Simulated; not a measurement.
# Pt10Tm2, PBE: a self-consistent calculation at fixed positions

Program: an electronic-structure code (development build), plane waves with its own PAW datasets. The cell is a known structure type with other elements put in, at an estimated volume. It was generated, and needn't be a real material.

## Input

Lengths are in Å, energies in eV and positions fractional. Keys for the starting density, mixing and convergence are left out.

```yaml
crystal:
  lattice:
    - [2.65181386, 4.59307369, 4.35718812]
    - [-2.65181386, 4.59307369, 0.0]
    - [2.65181386, 4.59307369, -4.35718812]
  atoms:
    - { symbol: Pt, position: [0.16665, 0.3334, 0.16665] }
    - { symbol: Pt, position: [0.66665, 0.3334, 0.66665] }
    - { symbol: Pt, position: [0.3333, 0.6667, 0.3333] }
    - { symbol: Pt, position: [0.8333, 0.6667, 0.8333] }
    - { symbol: Pt, position: [0.0, 0.5, 0.5] }
    - { symbol: Pt, position: [0.5, 0.5, 0.0] }
    - { symbol: Pt, position: [0.0, 0.0, 0.5] }
    - { symbol: Pt, position: [0.5, 0.0, 0.0] }
    - { symbol: Pt, position: [0.25, 0.5, 0.75] }
    - { symbol: Pt, position: [0.75, 0.5, 0.25] }
    - { symbol: Tm, position: [0.0, 0.0, 0.0] }
    - { symbol: Tm, position: [0.5, 0.0, 0.5] }
kpoints:
  mp_grid: { grid: [3, 4, 3], shift: [0.5, 0.5, 0.5] }
magnetization:
  spin_polarized: true
scf:
  occupations: { method: fermi_dirac }
hamiltonian:
  pseudopotentials: { kind: paw }
  xc: pbe
basis:
  ecutwfc: 420
```

## Result

- Free energy: -151060.5878 eV per cell, -12588.3823 eV per atom (its zero depends on the PAW datasets)
- Energy extrapolated to zero smearing: -151060.2593 eV per cell
- Valence electrons: 226
- k-points at the start of the run: 18 (the crystal's symmetry wasn't imposed)
- Spin: collinear

Electrons near each atom are the smooth valence density's integral over a sphere (radii in Å: Pt 1.40, Tm 1.40). The spheres may overlap, only waves up to 11 Å⁻¹ are summed, and the values aren't ionic charges. The spin moments are the program's own, from other spheres that don't overlap.

| Atom | Electrons | Spin moment, μB |
|---|---|---|
| Pt 1 | 17.19 | 0.01 |
| Pt 2 | 17.19 | 0.01 |
| Pt 3 | 17.19 | 0.01 |
| Pt 4 | 17.19 | 0.01 |
| Pt 5 | 17.20 | 0.01 |
| Pt 6 | 17.20 | 0.01 |
| Pt 7 | 17.19 | 0.00 |
| Pt 8 | 17.19 | 0.00 |
| Pt 9 | 17.20 | 0.01 |
| Pt 10 | 17.20 | 0.01 |
| Tm 11 | 20.72 | 1.45 |
| Tm 12 | 20.72 | 1.45 |

Long-wave Fourier components of the smooth valence density, as the integral over the cell of the density times exp(-iG·r), in electrons:

| h k l | d, Å | Re | Im |
|---|---|---|---|
| 0 1 0 | 4.593 | -19.4 | 0.01 |
| 1 0 1 | 4.593 | -19.4 | -0.01 |
| 1 1 1 | 4.593 | -19.4 | 0.00 |
| 1 0 -1 | 4.357 | 9.57 | 0.00 |
| 0 0 2 | 3.161 | 32.3 | -0.01 |
| 1 1 -1 | 3.161 | 32.3 | 0.01 |
| 1 -1 -1 | 3.161 | 32.3 | -0.01 |
| 2 0 0 | 3.161 | 32.2 | -0.01 |
| 0 1 2 | 3.161 | 32.3 | 0.00 |
| 2 1 0 | 3.161 | 32.3 | 0.00 |
| 1 -1 1 | 2.652 | 47.7 | 0.02 |
| 2 1 2 | 2.652 | 47.7 | 0.01 |
| 1 2 1 | 2.652 | 47.7 | -0.01 |
| 0 2 0 | 2.296 | 57.7 | 0.01 |

This state isn't known to be the ground state. An open f shell has many self-consistent states, and a run often ends in a higher one.
